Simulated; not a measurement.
# Sb2TeSe2, PBE: a self-consistent calculation at fixed positions

Program: an electronic-structure code (development build), plane waves with its own PAW datasets. The cell is strained, with displaced atoms. It was generated, and needn't be a real material.

## Input

Lengths are in Å, energies in eV and positions fractional. Keys for the starting density, mixing and convergence are left out.

```yaml
crystal:
  lattice:
    - [1.943536, 3.463848, -0.017871]
    - [-2.120735, 3.566155, -0.06894]
    - [0.181171, -2.463171, 9.595305]
  atoms:
    - { symbol: Sb, position: [0.385441, 0.376594, 0.176294] }
    - { symbol: Sb, position: [0.601014, 0.581019, 0.790323] }
    - { symbol: Te, position: [0.172814, 0.211751, 0.622838] }
    - { symbol: Se, position: [0.791506, 0.735522, 0.320576] }
    - { symbol: Se, position: [0.989735, 0.994909, 0.98807] }
kpoints:
  mp_grid: { grid: [5, 5, 2], shift: [0.0, 0.5, 0.5] }
magnetization:
  spin_polarized: false
scf:
  occupations: { method: fermi_dirac }
  lower_state_search: "off"
hamiltonian:
  pseudopotentials: { kind: paw }
  xc: pbe
basis:
  ecutwfc: 420
```

## Result

- Free energy: -30887.4829 eV per cell, -6177.4966 eV per atom (its zero depends on the PAW datasets)
- Energy extrapolated to zero smearing: -30887.4705 eV per cell
- Valence electrons: 78
- k-points at the start of the run: 25
- Spin: not polarised

Electrons near each atom are the smooth valence density's integral over a sphere (radii in Å: Sb 1.40, Te 1.40, Se 1.40). The spheres may overlap, only waves up to 11 Å⁻¹ are summed, and the values aren't ionic charges.

| Atom | Electrons |
|---|---|
| Sb 1 | 12.97 |
| Sb 2 | 13.03 |
| Te 3 | 14.16 |
| Se 4 | 15.01 |
| Se 5 | 14.97 |

Long-wave Fourier components of the smooth valence density, as the integral over the cell of the density times exp(-iG·r), in electrons:

| h k l | d, Å | Re | Im |
|---|---|---|---|
| 0 0 1 | 9.562 | 7.73 | -1.18 |
| 0 0 2 | 4.781 | -12.0 | -3.74 |
| 0 1 0 | 3.550 | -2.37 | -0.16 |
| 0 1 -1 | 3.513 | -1.82 | -0.78 |
| 1 1 -1 | 3.495 | -0.25 | -1.82 |
| 1 0 0 | 3.420 | 4.46 | 2.28 |
| 1 1 0 | 3.392 | -2.93 | -2.95 |
| 1 0 -1 | 3.339 | -3.64 | 0.59 |
| 0 0 3 | 3.187 | 13.2 | 7.40 |
| 1 1 -2 | 3.183 | 10.9 | -0.19 |
| 0 1 1 | 3.170 | 11.7 | 2.12 |
| 1 0 1 | 3.113 | 6.83 | 1.31 |
| 0 1 -2 | 3.092 | 47.6 | -6.86 |
| 1 1 1 | 2.963 | 42.8 | 15.1 |

This state isn't known to be the ground state.
